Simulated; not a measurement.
# Rh4In4La4, PBE with spin-orbit coupling: a self-consistent calculation at fixed positions

Program: an electronic-structure code (development build), plane waves with its own PAW datasets. The cell is a known structure type with other elements put in, then strained and with its atoms displaced. It was generated, and needn't be a real material.

## Input

Lengths are in Å, energies in eV and positions fractional. Keys for the starting density, mixing and convergence are left out.

```yaml
crystal:
  lattice:
    - [7.454257, -0.127336, 0.097795]
    - [-0.076054, 4.494961, 0.026256]
    - [0.1116, 0.050165, 8.210725]
  atoms:
    - { symbol: Rh, position: [0.138968, 0.220969, 0.065156] }
    - { symbol: Rh, position: [0.361964, 0.738104, 0.561601] }
    - { symbol: Rh, position: [0.630336, 0.257307, 0.435658] }
    - { symbol: Rh, position: [0.849793, 0.744484, 0.941223] }
    - { symbol: In, position: [0.26689, 0.212882, 0.354224] }
    - { symbol: In, position: [0.224756, 0.787992, 0.892696] }
    - { symbol: In, position: [0.788718, 0.247408, 0.131555] }
    - { symbol: In, position: [0.725569, 0.742666, 0.633672] }
    - { symbol: La, position: [0.023641, 0.305697, 0.678696] }
    - { symbol: La, position: [0.48627, 0.748221, 0.17447] }
    - { symbol: La, position: [0.492339, 0.281456, 0.817409] }
    - { symbol: La, position: [0.968425, 0.766844, 0.340306] }
kpoints:
  mp_grid: { grid: [3, 4, 3], shift: [0.0, 0.0, 0.0] }
magnetization:
  noncollinear: true
  spin_orbit: true
scf:
  occupations: { method: fermi_dirac }
hamiltonian:
  pseudopotentials: { kind: paw_fr }
  xc: pbe
basis:
  ecutwfc: 420
```

## Result

- Free energy: -73044.0472 eV per cell, -6087.0039 eV per atom (its zero depends on the PAW datasets)
- Energy extrapolated to zero smearing: -73043.8802 eV per cell
- Valence electrons: 164
- k-points at the start of the run: 19
- Spin: spinor wavefunctions, with every site's spin moment under 0.01 μB

Electrons near each atom are the smooth valence density's integral over a sphere (radii in Å: Rh 1.40, In 1.40, La 1.40). The spheres may overlap, only waves up to 11 Å⁻¹ are summed, and the values aren't ionic charges.

| Atom | Electrons |
|---|---|
| Rh 1 | 16.28 |
| Rh 2 | 16.10 |
| Rh 3 | 16.11 |
| Rh 4 | 16.14 |
| In 5 | 11.75 |
| In 6 | 11.79 |
| In 7 | 11.73 |
| In 8 | 11.74 |
| La 9 | 8.27 |
| La 10 | 8.29 |
| La 11 | 8.29 |
| La 12 | 8.31 |

Long-wave Fourier components of the smooth valence density, as its integral over the cell times exp(-iG·r), in electrons:

| h k l | d, Å | Re | Im |
|---|---|---|---|
| 0 0 1 | 8.208 | 1.27 | -2.00 |
| 1 0 0 | 7.449 | -0.19 | -0.87 |
| 1 0 1 | 5.592 | 25.2 | -2.52 |
| 1 0 -1 | 5.443 | 25.8 | -0.18 |
| 0 1 0 | 4.493 | 1.73 | 0.71 |
| 0 0 2 | 4.104 | 21.1 | -0.49 |
| 0 1 1 | 3.962 | -21.9 | -5.42 |
| 0 1 -1 | 3.920 | 29.9 | 5.30 |
| 1 -1 0 | 3.907 | 5.22 | -4.76 |
| 1 1 0 | 3.790 | -0.52 | -7.05 |
| 2 0 0 | 3.724 | -21.7 | 2.02 |
| 1 0 2 | 3.636 | 6.39 | -1.23 |
| 1 0 -2 | 3.554 | -4.53 | 0.43 |
| 1 -1 1 | 3.532 | 11.5 | -0.91 |

This state isn't known to be the ground state.
